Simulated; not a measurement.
# CNH2, B3LYP: a self-consistent calculation at fixed positions

Program: an electronic-structure code (development build), plane waves with its own PAW datasets. The system is an isolated atom, molecule or cluster in a periodic box.

## Input

Lengths are in Å, energies in eV and positions fractional. Keys for the starting density, mixing and convergence are left out.

```yaml
crystal:
  lattice:
    - [10.695111, 0.0, 0.0]
    - [0.0, 10.318665, 0.0]
    - [0.0, 0.0, 10.125039]
  atoms:
    - { symbol: C, position: [0.481703155, 0.505621165, 0.482272127] }
    - { symbol: "N", position: [0.439371931, 0.422363773, 0.561175874], spin: 1.0 }
    - { symbol: H, position: [0.420496522, 0.577636227, 0.438824126] }
    - { symbol: H, position: [0.579503478, 0.50770339, 0.454364344] }
kpoints:
  mp_grid: { grid: [1, 1, 1], shift: [0, 0, 0] }
magnetization:
  spin_polarized: true
scf:
  occupations: { method: fermi_dirac }
hamiltonian:
  pseudopotentials: { kind: paw }
  xc: b3lyp
basis:
  ecutwfc: 420
```

## Result

- Free energy: -667.9508 eV per cell, -166.9877 eV per atom (its zero depends on the PAW datasets)
- Valence electrons: 11
- k-points at the start of the run: 1
- Spin: collinear
- Total spin moment of the cell: about 1.0 μB

Electrons near each atom are the smooth valence density's integral over a sphere (radii in Å: C 1.06, N 1.02, H 0.66). The spheres may overlap, only waves up to 11 Å⁻¹ are summed, and the values aren't ionic charges. The spin moments are the program's own, from other spheres that don't overlap.

| Atom | Electrons | Spin moment, μB |
|---|---|---|
| C 1 | 4.83 | -0.03 |
| N 2 | 4.95 | 0.39 |
| H 3 | 0.87 | 0.04 |
| H 4 | 0.87 | 0.04 |

Long-wave Fourier components of the smooth valence density, as its integral over the cell times exp(-iG·r), in electrons:

| h k l | d, Å | Re | Im |
|---|---|---|---|
| 1 0 0 | 10.695 | -9.97 | -2.33 |
| 0 1 0 | 10.319 | -9.82 | -1.81 |
| 0 0 1 | 10.125 | -10.0 | 0.93 |
| 1 1 0 | 7.426 | 8.22 | 3.58 |
| 1 -1 0 | 7.426 | 9.62 | 0.35 |
| 1 0 1 | 7.353 | 9.70 | 1.25 |
| 1 0 -1 | 7.353 | 8.48 | 2.89 |
| 0 1 1 | 7.227 | 10.0 | 0.88 |
| 0 1 -1 | 7.227 | 7.92 | 2.27 |
| 1 1 1 | 5.988 | -8.98 | -2.92 |
| 1 1 -1 | 5.988 | -6.10 | -3.39 |
| 1 -1 1 | 5.988 | -8.36 | 0.66 |
| 1 -1 -1 | 5.988 | -9.17 | -1.33 |
| 2 0 0 | 5.348 | 7.36 | 3.88 |

This state isn't known to be the ground state.
